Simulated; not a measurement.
# Cs4Si2P4, a composed functional: a self-consistent calculation at fixed positions

Program: an electronic-structure code (development build), plane waves with its own PAW datasets. The cell matches entry 1008522 of the Crystallography Open Database, at 0.960 times its volume per atom.

## Input

Lengths are in Å, energies in eV and positions fractional. Keys for the starting density, mixing and convergence are left out.

```yaml
crystal:
  lattice:
    - [-6.96829282, 3.68071077, 3.05624282]
    - [6.96829282, -3.68071077, 3.05624282]
    - [6.96829282, 3.68071077, -3.05624282]
  atoms:
    - { symbol: Cs, position: [0.3364, 0.3511, 0.6875] }
    - { symbol: Cs, position: [0.6636, 0.6489, 0.3125] }
    - { symbol: Cs, position: [0.1636, 0.8511, 0.0147] }
    - { symbol: Cs, position: [0.8364, 0.1489, 0.9853] }
    - { symbol: Si, position: [0.25, 0.75, 0.5] }
    - { symbol: Si, position: [0.75, 0.25, 0.5] }
    - { symbol: P, position: [0.348, 0.0873, 0.4353] }
    - { symbol: P, position: [0.652, 0.9127, 0.5647] }
    - { symbol: P, position: [0.152, 0.5873, 0.7393] }
    - { symbol: P, position: [0.848, 0.4127, 0.2607] }
kpoints:
  mp_grid: { grid: [4, 3, 3], shift: [0.5, 0.0, 0.5] }
magnetization:
  spin_polarized: false
scf:
  occupations: { method: fermi_dirac }
hamiltonian:
  pseudopotentials: { kind: paw }
  xc:
    exchange: { pbe: { weight: 1.0, kappa: 0.474, mu: 0.1284 } }
    correlation: { pbe: 1.0 }
basis:
  ecutwfc: 420
```

## Result

- Free energy: -26493.2012 eV per cell, -2649.3201 eV per atom (its zero depends on the PAW datasets)
- Energy extrapolated to zero smearing: -26493.2009 eV per cell
- Valence electrons: 64
- k-points at the start of the run: 18
- Spin: not polarised

Electrons near each atom are the smooth valence density's integral over a sphere (radii in Å: Cs 1.40, Si 1.40, P 1.39). The spheres may overlap, only waves up to 11 Å⁻¹ are summed, and the values aren't ionic charges.

| Atom | Electrons |
|---|---|
| Cs 1 | 6.69 |
| Cs 2 | 6.69 |
| Cs 3 | 6.69 |
| Cs 4 | 6.69 |
| Si 5 | 3.80 |
| Si 6 | 3.80 |
| P 7 | 4.64 |
| P 8 | 4.64 |
| P 9 | 4.64 |
| P 10 | 4.64 |

Long-wave Fourier components of the smooth valence density, as its integral over the cell times exp(-iG·r), in electrons:

| h k l | d, Å | Re | Im |
|---|---|---|---|
| 1 -1 -1 | 6.968 | 5.77 | 0.00 |
| 1 -1 0 | 6.509 | -5.89 | 0.00 |
| 0 0 1 | 6.509 | -5.89 | 0.00 |
| 2 -2 -1 | 3.929 | -11.9 | 0.00 |
| 1 -1 -2 | 3.929 | -11.9 | 0.00 |
| 1 0 -2 | 3.898 | 6.40 | 0.00 |
| 2 -1 -1 | 3.898 | -6.40 | 0.00 |
| 0 1 1 | 3.898 | 6.40 | 0.00 |
| 1 -2 0 | 3.898 | -6.40 | 0.00 |
| 1 -1 1 | 3.681 | -8.08 | 0.00 |
| 2 -2 -2 | 3.484 | -15.5 | 0.00 |
| 2 -2 0 | 3.255 | 2.94 | 0.00 |
| 0 0 2 | 3.255 | 2.94 | 0.00 |
| 0 1 -2 | 3.075 | 12.7 | 0.00 |

This state isn't known to be the ground state.
